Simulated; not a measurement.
# Sn2LaNi2, r2SCAN: a self-consistent calculation at fixed positions

Program: an electronic-structure code (development build), plane waves with its own PAW datasets. The cell matches entry 1539400 of the Crystallography Open Database, at 0.979 times its volume per atom.

## Input

Lengths are in Å, energies in eV and positions fractional. Keys for the starting density, mixing and convergence are left out.

```yaml
crystal:
  lattice:
    - [0.0, 4.42962, 0.0]
    - [4.42962, 0.0, 0.0]
    - [2.21481, 2.21481, -5.05916]
  atoms:
    - { symbol: Sn, position: [0.375, 0.375, 0.25] }
    - { symbol: Sn, position: [0.625, 0.625, 0.75] }
    - { symbol: La, position: [0.0, 0.0, 0.0] }
    - { symbol: Ni, position: [0.75, 0.25, 0.5] }
    - { symbol: Ni, position: [0.25, 0.75, 0.5] }
kpoints:
  mp_grid: { grid: [5, 5, 4], shift: [0.5, 0.5, 0.5] }
magnetization:
  spin_polarized: false
scf:
  occupations: { method: fermi_dirac }
  lower_state_search: "off"
hamiltonian:
  pseudopotentials: { kind: paw }
  xc: r2scan
basis:
  ecutwfc: 500
```

## Result

- Free energy: -30034.7562 eV per cell, -6006.9512 eV per atom (its zero depends on the PAW datasets)
- Energy extrapolated to zero smearing: -30034.7010 eV per cell
- Valence electrons: 75
- k-points at the start of the run: 30
- Spin: not polarised

Electrons near each atom are the smooth valence density's integral over a sphere (radii in Å: Sn 1.40, La 1.40, Ni 1.38). The spheres may overlap, only waves up to 11 Å⁻¹ are summed, and the values aren't ionic charges.

| Atom | Electrons |
|---|---|
| Sn 1 | 12.62 |
| Sn 2 | 12.62 |
| La 3 | 8.18 |
| Ni 4 | 17.72 |
| Ni 5 | 17.72 |

Long-wave Fourier components of the smooth valence density, as the integral over the cell of the density times exp(-iG·r), in electrons:

| h k l | d, Å | Re | Im |
|---|---|---|---|
| 0 0 1 | 5.059 | -25.1 | 0.00 |
| 0 1 0 | 4.058 | -8.34 | 0.00 |
| 0 1 1 | 4.058 | -8.34 | 0.00 |
| 1 0 0 | 4.058 | -8.34 | 0.00 |
| 1 0 1 | 4.058 | -8.34 | 0.00 |
| 1 1 1 | 3.132 | -6.77 | 0.00 |
| 1 -1 0 | 3.132 | -6.77 | 0.00 |
| 0 1 2 | 2.683 | 13.6 | 0.00 |
| 0 1 -1 | 2.683 | 13.6 | 0.00 |
| 1 0 2 | 2.683 | 13.6 | 0.00 |
| 1 0 -1 | 2.683 | 13.6 | 0.00 |
| 1 1 0 | 2.663 | 28.8 | 0.00 |
| 1 1 2 | 2.663 | 28.8 | 0.00 |
| 1 -1 1 | 2.663 | 28.8 | 0.00 |

This state isn't known to be the ground state. Spin polarisation was switched off, and a magnetic state may lie much lower.
